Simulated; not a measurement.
# NAuCa3, PBE0 with spin-orbit coupling: a self-consistent calculation at fixed positions

Program: an electronic-structure code (development build), plane waves with its own PAW datasets. The cell matches entry 1510068 of the Crystallography Open Database, at 1.021 times its volume per atom.

## Input

Lengths are in Å, energies in eV and positions fractional. Keys for the starting density, mixing and convergence are left out.

```yaml
crystal:
  lattice:
    - [4.855521, 0.0, 0.0]
    - [0.0, 4.855521, 0.0]
    - [0.0, 0.0, 4.855521]
  atoms:
    - { symbol: "N", position: [0.5, 0.5, 0.5] }
    - { symbol: Au, position: [0.0, 0.0, 0.0] }
    - { symbol: Ca, position: [0.0, 0.5, 0.5] }
    - { symbol: Ca, position: [0.5, 0.0, 0.5] }
    - { symbol: Ca, position: [0.5, 0.5, 0.0] }
kpoints:
  mp_grid: { grid: [2, 2, 2], shift: [0, 0, 0] }
magnetization:
  noncollinear: true
  spin_orbit: true
scf:
  occupations: { method: fermi_dirac }
hamiltonian:
  pseudopotentials: { kind: paw_fr }
  xc: pbe0
basis:
  ecutwfc: 420
```

## Result

The hybrid ran on the mesh above. Its free energy and density were then corrected to a 4×4×4 mesh, by adding the change that a PBE run showed between the two meshes.

- Free energy: -19003.5933 eV per cell, -3800.7187 eV per atom (its zero depends on the PAW datasets)
- Valence electrons: 54
- k-points at the start of the run: 4
- Spin: spinor wavefunctions, with every site's spin moment under 0.01 μB

Electrons near each atom are the smooth valence density's integral over a sphere (radii in Å: N 1.02, Au 1.40, Ca 1.40). The spheres may overlap, only waves up to 11 Å⁻¹ are summed, and the values aren't ionic charges.

| Atom | Electrons |
|---|---|
| N 1 | 4.79 |
| Au 2 | 17.79 |
| Ca 3 | 8.49 |
| Ca 4 | 8.49 |
| Ca 5 | 8.49 |

Long-wave Fourier components of the smooth valence density, as its integral over the cell times exp(-iG·r), in electrons:

| h k l | d, Å | Re | Im |
|---|---|---|---|
| 0 0 1 | 4.856 | 3.51 | 0.00 |
| 0 1 0 | 4.856 | 3.51 | 0.00 |
| 1 0 0 | 4.856 | 3.51 | 0.00 |
| 0 1 1 | 3.433 | 10.9 | 0.00 |
| 0 1 -1 | 3.433 | 10.9 | 0.00 |
| 1 0 1 | 3.433 | 10.9 | 0.00 |
| 1 0 -1 | 3.433 | 10.9 | 0.00 |
| 1 1 0 | 3.433 | 10.9 | 0.00 |
| 1 -1 0 | 3.433 | 10.9 | 0.00 |
| 1 1 1 | 2.803 | 23.5 | 0.00 |
| 1 1 -1 | 2.803 | 23.5 | 0.00 |
| 1 -1 1 | 2.803 | 23.5 | 0.00 |
| 1 -1 -1 | 2.803 | 23.5 | 0.00 |
| 0 0 2 | 2.428 | 26.0 | 0.00 |

This state isn't known to be the ground state.
